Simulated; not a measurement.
# Bi2S4Hg2, a composed functional: a self-consistent calculation at fixed positions

Program: an electronic-structure code (development build), plane waves with its own PAW datasets. The cell is a known structure type with other elements put in, then strained and with its atoms displaced. It was generated, and needn't be a real material.

## Input

Lengths are in Å, energies in eV and positions fractional. Keys for the starting density, mixing and convergence are left out.

```yaml
crystal:
  lattice:
    - [0.029271, 5.912636, -0.083084]
    - [5.962561, 0.029271, 0.001209]
    - [2.994705, 3.054119, -5.985762]
  atoms:
    - { symbol: Bi, position: [0.508893, 0.483442, 0.006275] }
    - { symbol: Bi, position: [0.265896, 0.772072, 0.494554] }
    - { symbol: S, position: [0.388081, 0.29777, 0.750833] }
    - { symbol: S, position: [0.680063, 0.115971, 0.247941] }
    - { symbol: S, position: [0.875348, 0.933582, 0.765179] }
    - { symbol: S, position: [0.04481, 0.629393, 0.263061] }
    - { symbol: Hg, position: [0.006254, 0.005031, 0.99349] }
    - { symbol: Hg, position: [0.750591, 0.279763, 0.475822] }
kpoints:
  mp_grid: { grid: [4, 4, 3], shift: [0.5, 0.5, 0.0] }
magnetization:
  spin_polarized: false
scf:
  occupations: { method: fermi_dirac }
  lower_state_search: "off"
hamiltonian:
  pseudopotentials: { kind: paw }
  xc: { exchange: r2scan, correlation: pbesol }
basis:
  ecutwfc: 500
```

## Result

- Free energy: -56167.5492 eV per cell, -7020.9436 eV per atom (its zero depends on the PAW datasets)
- Energy extrapolated to zero smearing: -56167.4701 eV per cell
- Valence electrons: 94
- k-points at the start of the run: 24
- Spin: not polarised

Electrons near each atom are the smooth valence density's integral over a sphere (radii in Å: Bi 1.40, S 1.32, Hg 1.40). The spheres may overlap, only waves up to 11 Å⁻¹ are summed, and the values aren't ionic charges.

| Atom | Electrons |
|---|---|
| Bi 1 | 12.62 |
| Bi 2 | 12.65 |
| S 3 | 5.58 |
| S 4 | 5.55 |
| S 5 | 5.44 |
| S 6 | 5.59 |
| Hg 7 | 18.97 |
| Hg 8 | 18.95 |

Long-wave Fourier components of the smooth valence density, as its integral over the cell times exp(-iG·r), in electrons:

| h k l | d, Å | Re | Im |
|---|---|---|---|
| 0 0 1 | 5.943 | 0.33 | -2.82 |
| 1 0 1 | 5.353 | 11.0 | -6.18 |
| 0 1 0 | 5.331 | 6.83 | -8.98 |
| 0 1 1 | 5.328 | 8.12 | 7.03 |
| 1 0 0 | 5.234 | 6.31 | 8.30 |
| 1 1 1 | 4.218 | 0.44 | 3.06 |
| 1 -1 0 | 4.177 | 0.16 | -6.18 |
| 1 1 2 | 3.472 | 45.2 | -12.2 |
| 1 -1 1 | 3.450 | 45.2 | 15.7 |
| 1 1 0 | 3.409 | 43.9 | 6.69 |
| 1 -1 -1 | 3.385 | 45.1 | -12.4 |
| 1 0 2 | 3.335 | -1.04 | 4.85 |
| 0 1 -1 | 3.301 | 6.41 | 0.12 |
| 0 1 2 | 3.299 | 4.30 | -2.54 |

This state isn't known to be the ground state.
